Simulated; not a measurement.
# Nb4K4O12, PBE: a self-consistent calculation at fixed positions

Program: an electronic-structure code (development build), plane waves with its own PAW datasets. The cell is a slab in vacuum. It was generated, and needn't be a real material.

## Input

Lengths are in Å, energies in eV and positions fractional. Keys for the starting density, mixing and convergence are left out.

```yaml
crystal:
  lattice:
    - [4.112752, 0.0, 0.0]
    - [0.125196, -4.155868, 0.0]
    - [0.0, 0.0, 33.07369081]
  atoms:
    - { symbol: Nb, position: [0.992152, 0.01921, 0.27544012] }
    - { symbol: Nb, position: [0.011683, 0.00669, 0.40365304] }
    - { symbol: Nb, position: [0.006521, 0.993751, 0.52642663] }
    - { symbol: Nb, position: [0.9885, 0.021035, 0.65129685] }
    - { symbol: K, position: [0.489236, 0.523384, 0.34029406] }
    - { symbol: K, position: [0.511094, 0.551323, 0.46573455] }
    - { symbol: K, position: [0.534773, 0.560004, 0.59332323] }
    - { symbol: K, position: [0.542895, 0.546322, 0.72045843] }
    - { symbol: O, position: [0.468569, 0.019423, 0.27709939] }
    - { symbol: O, position: [0.492106, 0.026035, 0.40359988] }
    - { symbol: O, position: [0.533126, 0.020299, 0.53369518] }
    - { symbol: O, position: [0.513403, 0.044165, 0.65621343] }
    - { symbol: O, position: [0.997451, 0.020222, 0.34564237] }
    - { symbol: O, position: [0.026613, 0.04134, 0.47188189] }
    - { symbol: O, position: [0.025265, 0.063643, 0.59951729] }
    - { symbol: O, position: [0.050111, 0.048145, 0.72455988] }
    - { symbol: O, position: [0.00537, 0.540716, 0.2784848] }
    - { symbol: O, position: [0.997727, 0.571589, 0.40493132] }
    - { symbol: O, position: [0.030202, 0.553866, 0.53321834] }
    - { symbol: O, position: [0.033991, 0.547254, 0.65862903] }
kpoints:
  mp_grid: { grid: [5, 4, 1], shift: [0.0, 0.0, 0.0] }
magnetization:
  spin_polarized: false
scf:
  occupations: { method: fermi_dirac }
hamiltonian:
  pseudopotentials: { kind: paw }
  xc: pbe
basis:
  ecutwfc: 420
```

## Result

- Free energy: -31183.6330 eV per cell, -1559.1817 eV per atom (its zero depends on the PAW datasets)
- Energy extrapolated to zero smearing: -31183.5018 eV per cell
- Valence electrons: 160
- k-points at the start of the run: 11
- Spin: not polarised

Electrons near each atom are the smooth valence density's integral over a sphere (radii in Å: Nb 1.40, K 1.40, O 0.95). The spheres may overlap, only waves up to 11 Å⁻¹ are summed, and the values aren't ionic charges.

| Atom | Electrons |
|---|---|
| Nb 1 | 11.34 |
| Nb 2 | 11.94 |
| Nb 3 | 12.03 |
| Nb 4 | 12.08 |
| K 5 | 7.87 |
| K 6 | 7.88 |
| K 7 | 7.88 |
| K 8 | 7.83 |
| O 9 | 5.65 |
| O 10 | 5.69 |
| O 11 | 5.68 |
| O 12 | 5.68 |
| O 13 | 5.65 |
| O 14 | 5.76 |
| O 15 | 5.82 |
| O 16 | 5.37 |
| O 17 | 5.63 |
| O 18 | 5.75 |
| O 19 | 5.72 |
| O 20 | 5.65 |

Long-wave Fourier components of the smooth valence density, as its integral over the cell times exp(-iG·r), in electrons:

| h k l | d, Å | Re | Im |
|---|---|---|---|
| 0 0 1 | 33.074 | -101 | -5.75 |
| 0 0 2 | 16.537 | -1.39 | -0.43 |
| 0 0 3 | 11.025 | 33.4 | 6.97 |
| 0 0 4 | 8.268 | 1.10 | 0.25 |
| 0 0 5 | 6.615 | -18.1 | -9.65 |
| 0 0 6 | 5.512 | -3.46 | 0.72 |
| 0 0 7 | 4.725 | 11.2 | 21.0 |
| 0 1 0 | 4.156 | 31.1 | 2.74 |
| 0 0 8 | 4.134 | 11.8 | -29.8 |
| 0 1 1 | 4.123 | -19.0 | -8.15 |
| 0 1 -1 | 4.123 | -20.9 | 2.39 |
| 1 0 0 | 4.111 | 29.8 | -2.09 |
| 1 0 1 | 4.080 | -20.8 | -3.79 |
| 1 0 -1 | 4.080 | -17.0 | 6.03 |

This state isn't known to be the ground state.
